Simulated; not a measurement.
# BiTb, r2SCAN: a self-consistent calculation at fixed positions

Program: an electronic-structure code (development build), plane waves with its own PAW datasets. The cell is a crystal's, with a point defect. It was generated, and needn't be a real material.

## Input

Lengths are in Å, energies in eV and positions fractional. Keys for the starting density, mixing and convergence are left out.

```yaml
crystal:
  lattice:
    - [-0.141203, 3.192214, 3.111511]
    - [3.116823, 0.011488, 2.95882]
    - [3.191168, 3.113869, -0.062857]
  atoms:
    - { symbol: Bi, position: [0.993392, 0.019466, 0.969657] }
    - { symbol: Tb, position: [0.502254, 0.50146, 0.491192] }
kpoints:
  mp_grid: { grid: [5, 5, 5], shift: [0.0, 0.0, 0.5] }
magnetization:
  spin_polarized: false
scf:
  occupations: { method: fermi_dirac }
  lower_state_search: standard
hamiltonian:
  pseudopotentials: { kind: paw }
  xc: r2scan
basis:
  ecutwfc: 500
```

## Result

- Free energy: -22364.4149 eV per cell, -11182.2074 eV per atom (its zero depends on the PAW datasets)
- Energy extrapolated to zero smearing: -22364.3646 eV per cell
- Valence electrons: 34
- k-points at the start of the run: 63
- Spin: not polarised

Electrons near each atom are the smooth valence density's integral over a sphere (radii in Å: Bi 1.40, Tb 1.40). The spheres may overlap, only waves up to 11 Å⁻¹ are summed, and the values aren't ionic charges.

| Atom | Electrons |
|---|---|
| Bi 1 | 13.12 |
| Tb 2 | 16.76 |

Long-wave Fourier components of the smooth valence density, as its integral over the cell times exp(-iG·r), in electrons:

| h k l | d, Å | Re | Im |
|---|---|---|---|
| 1 0 0 | 3.773 | -3.56 | 0.60 |
| 0 0 1 | 3.650 | -3.73 | 1.10 |
| 1 1 1 | 3.557 | -3.62 | 0.62 |
| 0 1 0 | 3.535 | -3.64 | -1.03 |
| 0 1 1 | 3.218 | 20.7 | 1.15 |
| 1 0 1 | 3.146 | 20.1 | 2.41 |
| 1 1 0 | 3.060 | 19.8 | -0.93 |
| 1 0 -1 | 2.297 | 14.5 | -1.44 |
| 1 -1 0 | 2.272 | 14.3 | 0.83 |
| 1 1 2 | 2.228 | 13.8 | 2.31 |
| 2 1 1 | 2.225 | 13.9 | 0.94 |
| 0 1 -1 | 2.164 | 13.2 | -2.07 |
| 1 2 1 | 2.146 | 13.3 | 0.13 |
| 1 -1 -1 | 1.982 | -3.46 | 0.36 |

This state isn't known to be the ground state.
